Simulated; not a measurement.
# CaMg2Sb2Mn2As2Zn, r2SCAN: a self-consistent calculation at fixed positions

Program: an electronic-structure code (development build), plane waves with its own PAW datasets. The cell is a stack of two films. It was generated, and needn't be a real material.

## Input

Lengths are in Å, energies in eV and positions fractional. Keys for the starting density, mixing and convergence are left out.

```yaml
crystal:
  lattice:
    - [4.473633, -0.01146, -0.037482]
    - [1.027085, 7.585898, -0.062587]
    - [-0.067524, -0.056427, 8.02999]
  atoms:
    - { symbol: Ca, position: [0.406967, 0.109847, 0.093834] }
    - { symbol: Mg, position: [0.891062, 0.729166, 0.262121] }
    - { symbol: Mg, position: [0.348193, 0.474059, 0.462783] }
    - { symbol: Sb, position: [0.902252, 0.338293, 0.271433] }
    - { symbol: Sb, position: [0.376244, 0.858492, 0.442042] }
    - { symbol: Mn, position: [0.205882, 0.768834, 0.695783], spin: 4.5 }
    - { symbol: Mn, position: [0.665072, 0.893732, 0.910112], spin: 4.5 }
    - { symbol: As, position: [0.049429, 0.076583, 0.837425] }
    - { symbol: As, position: [0.794907, 0.584256, 0.764879] }
    - { symbol: Zn, position: [0.418348, 0.330521, 0.783454] }
kpoints:
  mp_grid: { grid: [4, 3, 3], shift: [0.0, 0.5, 0.0] }
magnetization:
  spin_polarized: true
scf:
  occupations: { method: fermi_dirac }
hamiltonian:
  pseudopotentials: { kind: paw }
  xc: r2scan
basis:
  ecutwfc: 500
```

## Result

- Free energy: -39534.3386 eV per cell, -3953.4339 eV per atom (its zero depends on the PAW datasets)
- Energy extrapolated to zero smearing: -39534.2483 eV per cell
- Valence electrons: 132
- k-points at the start of the run: 19
- Spin: collinear
- Total spin moment of the cell: about -0.6 μB

Electrons near each atom are the smooth valence density's integral over a sphere (radii in Å: Ca 1.40, Mg 1.40, Sb 1.40, Mn 1.40, As 1.40, Zn 1.40). The spheres may overlap, only waves up to 11 Å⁻¹ are summed, and the values aren't ionic charges. The spin moments are the program's own, from other spheres that don't overlap.

| Atom | Electrons | Spin moment, μB |
|---|---|---|
| Ca 1 | 8.63 | -0.02 |
| Mg 2 | 8.82 | 0.05 |
| Mg 3 | 8.84 | -0.01 |
| Sb 4 | 13.15 | -0.08 |
| Sb 5 | 13.29 | -0.06 |
| Mn 6 | 14.30 | 3.61 |
| Mn 7 | 14.14 | -3.80 |
| As 8 | 14.13 | -0.03 |
| As 9 | 13.96 | -0.07 |
| Zn 10 | 10.93 | -0.01 |

Long-wave Fourier components of the smooth valence density, as its integral over the cell times exp(-iG·r), in electrons:

| h k l | d, Å | Re | Im |
|---|---|---|---|
| 0 0 1 | 8.028 | 1.11 | 22.8 |
| 0 1 0 | 7.588 | 5.43 | 14.3 |
| 0 1 -1 | 5.554 | 30.1 | -17.4 |
| 0 1 1 | 5.476 | 8.33 | -9.00 |
| 1 0 0 | 4.434 | 0.50 | -4.96 |
| 1 1 0 | 4.069 | -7.09 | -9.62 |
| 0 0 2 | 4.014 | -30.3 | 28.6 |
| 1 0 -1 | 3.906 | -3.06 | 22.9 |
| 1 0 1 | 3.858 | 9.98 | 16.1 |
| 0 2 0 | 3.794 | -7.04 | 16.3 |
| 1 1 -1 | 3.660 | -13.7 | -6.62 |
| 1 -1 0 | 3.627 | 0.53 | -8.86 |
| 1 1 1 | 3.599 | -23.4 | 15.0 |
| 0 1 -2 | 3.569 | 17.7 | -4.61 |

This state isn't known to be the ground state.
